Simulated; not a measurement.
# OH2, PBEsol: a self-consistent calculation at fixed positions

Program: an electronic-structure code (development build), plane waves with its own PAW datasets. The system is an isolated atom, molecule or cluster in a periodic box.

## Input

Lengths are in Å, energies in eV and positions fractional. Keys for the starting density, mixing and convergence are left out.

```yaml
crystal:
  lattice:
    - [8.388575, 0.0, 0.0]
    - [0.0, 7.856541, 0.0]
    - [0.0, 0.0, 7.39987]
  atoms:
    - { symbol: O, position: [0.477140852, 0.44768522, 0.524686627] }
    - { symbol: H, position: [0.419291392, 0.55231478, 0.475313373] }
    - { symbol: H, position: [0.580708608, 0.448197233, 0.476654585] }
kpoints:
  mp_grid: { grid: [1, 1, 1], shift: [0.0, 0.0, 0.0] }
magnetization:
  spin_polarized: false
scf:
  occupations: { method: fermi_dirac }
  lower_state_search: "off"
hamiltonian:
  pseudopotentials: { kind: paw }
  xc: pbesol
total_charge: -1
basis:
  ecutwfc: 420
```

## Result

- Free energy: -593.9888 eV per cell, -197.9963 eV per atom (its zero depends on the PAW datasets)
- Energy extrapolated to zero smearing: -593.9195 eV per cell
- Valence electrons: 9
- k-points at the start of the run: 1
- Spin: not polarised

Electrons near each atom are the smooth valence density's integral over a sphere (radii in Å: O 0.95, H 0.66). The spheres may overlap, only waves up to 11 Å⁻¹ are summed, and the values aren't ionic charges.

| Atom | Electrons |
|---|---|
| O 1 | 5.93 |
| H 2 | 0.92 |
| H 3 | 1.13 |

Long-wave Fourier components of the smooth valence density, as its integral over the cell times exp(-iG·r), in electrons:

| h k l | d, Å | Re | Im |
|---|---|---|---|
| 1 0 0 | 8.389 | -7.41 | -0.87 |
| 0 1 0 | 7.856 | -7.20 | -1.93 |
| 0 0 1 | 7.400 | -7.45 | 0.69 |
| 1 1 0 | 5.734 | 6.52 | 2.67 |
| 1 -1 0 | 5.734 | 6.72 | -1.08 |
| 1 0 1 | 5.549 | 6.96 | 0.11 |
| 1 0 -1 | 5.549 | 6.73 | 1.56 |
| 0 1 1 | 5.387 | 6.90 | 1.18 |
| 0 1 -1 | 5.387 | 6.34 | 2.51 |
| 1 1 1 | 4.533 | -6.38 | -1.89 |
| 1 1 -1 | 4.533 | -5.65 | -3.08 |
| 1 -1 1 | 4.533 | -6.07 | 1.74 |
| 1 -1 -1 | 4.533 | -6.38 | 0.28 |
| 2 0 0 | 4.194 | 5.87 | 1.55 |

This state isn't known to be the ground state.
